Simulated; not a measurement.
# Ca4Ag2Li2ZrTeO6, a composed functional: a self-consistent calculation at fixed positions

Program: an electronic-structure code (development build), plane waves with its own PAW datasets. The cell is a stack of two films. It was generated, and needn't be a real material.

## Input

Lengths are in Å, energies in eV and positions fractional. Keys for the starting density, mixing and convergence are left out.

```yaml
crystal:
  lattice:
    - [5.388184, -0.023444, -0.056595]
    - [2.673147, 4.824487, -0.044043]
    - [-0.109003, -0.033946, 10.561717]
  atoms:
    - { symbol: Ca, position: [0.577912, 0.485027, 0.08987] }
    - { symbol: Ca, position: [0.732848, 0.150405, 0.467007] }
    - { symbol: Ca, position: [0.080464, 0.476809, 0.290891] }
    - { symbol: Ca, position: [0.407604, 0.808683, 0.463172] }
    - { symbol: Ag, position: [0.072101, 0.981656, 0.189205] }
    - { symbol: Ag, position: [0.581553, 0.974797, 0.190077] }
    - { symbol: Li, position: [0.048457, 0.878466, 0.76769] }
    - { symbol: Li, position: [0.380373, 0.206362, 0.942714] }
    - { symbol: Zr, position: [0.72169, 0.542861, 0.826856] }
    - { symbol: Te, position: [0.378968, 0.218314, 0.624727] }
    - { symbol: O, position: [0.770438, 0.850174, 0.909447] }
    - { symbol: O, position: [0.356251, 0.606327, 0.907462] }
    - { symbol: O, position: [0.004793, 0.204924, 0.910442] }
    - { symbol: O, position: [0.026967, 0.525549, 0.716087] }
    - { symbol: O, position: [0.425397, 0.861553, 0.718108] }
    - { symbol: O, position: [0.699557, 0.253285, 0.71963] }
kpoints:
  mp_grid: { grid: [4, 4, 2], shift: [0.5, 0.0, 0.0] }
magnetization:
  spin_polarized: false
scf:
  occupations: { method: gaussian, width: 0.0503 }
  lower_state_search: "off"
hamiltonian:
  pseudopotentials: { kind: paw }
  xc: { exchange: r2scan, correlation: pbe }
basis:
  ecutwfc: 500
```

## Result

- Free energy: -37504.1430 eV per cell, -2344.0089 eV per atom (its zero depends on the PAW datasets)
- Energy extrapolated to zero smearing: -37504.1402 eV per cell
- Valence electrons: 148
- k-points at the start of the run: 16
- Spin: not polarised

Electrons near each atom are the smooth valence density's integral over a sphere (radii in Å: Ca 1.40, Ag 1.40, Li 1.40, Zr 1.40, Te 1.40, O 0.95). The spheres may overlap, only waves up to 11 Å⁻¹ are summed, and the values aren't ionic charges.

| Atom | Electrons |
|---|---|
| Ca 1 | 8.61 |
| Ca 2 | 8.73 |
| Ca 3 | 8.47 |
| Ca 4 | 8.54 |
| Ag 5 | 18.14 |
| Ag 6 | 18.18 |
| Li 7 | 3.17 |
| Li 8 | 2.91 |
| Zr 9 | 10.93 |
| Te 10 | 14.28 |
| O 11 | 5.60 |
| O 12 | 5.70 |
| O 13 | 5.66 |
| O 14 | 5.70 |
| O 15 | 5.69 |
| O 16 | 5.72 |

Long-wave Fourier components of the smooth valence density, as its integral over the cell times exp(-iG·r), in electrons:

| h k l | d, Å | Re | Im |
|---|---|---|---|
| 0 0 1 | 10.560 | 9.82 | -0.70 |
| 0 0 2 | 5.280 | -27.0 | -13.3 |
| 0 1 0 | 4.836 | 18.9 | -4.81 |
| 1 0 0 | 4.724 | -15.1 | 4.43 |
| 1 1 0 | 4.689 | -2.00 | -3.67 |
| 0 1 -1 | 4.408 | -10.5 | 34.8 |
| 0 1 1 | 4.386 | 4.15 | -14.4 |
| 1 0 -1 | 4.337 | 9.16 | 16.3 |
| 1 1 -1 | 4.320 | 4.96 | -3.71 |
| 1 0 1 | 4.288 | 4.20 | 2.47 |
| 1 1 1 | 4.252 | 11.8 | -12.4 |
| 0 1 -2 | 3.578 | 3.56 | 15.3 |
| 0 1 2 | 3.554 | -18.6 | -24.3 |
| 1 0 -2 | 3.547 | -4.64 | -13.1 |

This state isn't known to be the ground state.
